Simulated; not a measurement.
# O3ZrCa, r2SCAN: a self-consistent calculation at fixed positions

Program: an electronic-structure code (development build), plane waves with its own PAW datasets. The cell matches entry 1542029 of the Crystallography Open Database, at 1.012 times its volume per atom.

## Input

Lengths are in Å, energies in eV and positions fractional. Keys for the starting density, mixing and convergence are left out.

```yaml
crystal:
  lattice:
    - [4.035522, 0.0, 0.0]
    - [0.0, 4.035522, 0.0]
    - [0.0, 0.0, 4.035522]
  atoms:
    - { symbol: O, position: [0.5, 0.5, 0.0] }
    - { symbol: O, position: [0.0, 0.5, 0.5] }
    - { symbol: O, position: [0.5, 0.0, 0.5] }
    - { symbol: Zr, position: [0.5, 0.5, 0.5] }
    - { symbol: Ca, position: [0.0, 0.0, 0.0] }
kpoints:
  mp_grid: { grid: [5, 5, 5], shift: [0.0, 0.0, 0.0] }
magnetization:
  spin_polarized: false
scf:
  occupations: { method: fermi_dirac }
  lower_state_search: "off"
hamiltonian:
  pseudopotentials: { kind: paw }
  xc: r2scan
basis:
  ecutwfc: 500
```

## Result

- Free energy: -7731.5181 eV per cell, -1546.3036 eV per atom (its zero depends on the PAW datasets)
- Energy extrapolated to zero smearing: -7731.5181 eV per cell
- Valence electrons: 40
- k-points at the start of the run: 10
- Spin: not polarised

Electrons near each atom are the smooth valence density's integral over a sphere (radii in Å: O 0.95, Zr 1.40, Ca 1.40). The spheres may overlap, only waves up to 11 Å⁻¹ are summed, and the values aren't ionic charges.

| Atom | Electrons |
|---|---|
| O 1 | 5.82 |
| O 2 | 5.82 |
| O 3 | 5.82 |
| Zr 4 | 10.89 |
| Ca 5 | 8.26 |

Long-wave Fourier components of the smooth valence density, as its integral over the cell times exp(-iG·r), in electrons:

| h k l | d, Å | Re | Im |
|---|---|---|---|
| 0 0 1 | 4.035 | -6.18 | 0.00 |
| 0 1 0 | 4.035 | -6.18 | 0.00 |
| 1 0 0 | 4.035 | -6.18 | 0.00 |
| 0 1 1 | 2.853 | 6.44 | 0.00 |
| 0 1 -1 | 2.853 | 6.44 | 0.00 |
| 1 0 1 | 2.853 | 6.44 | 0.00 |
| 1 0 -1 | 2.853 | 6.44 | 0.00 |
| 1 1 0 | 2.853 | 6.44 | 0.00 |
| 1 -1 0 | 2.853 | 6.44 | 0.00 |
| 1 1 1 | 2.330 | 11.3 | 0.00 |
| 1 1 -1 | 2.330 | 11.3 | 0.00 |
| 1 -1 1 | 2.330 | 11.3 | 0.00 |
| 1 -1 -1 | 2.330 | 11.3 | 0.00 |
| 0 0 2 | 2.018 | 16.2 | 0.00 |

This state isn't known to be the ground state.
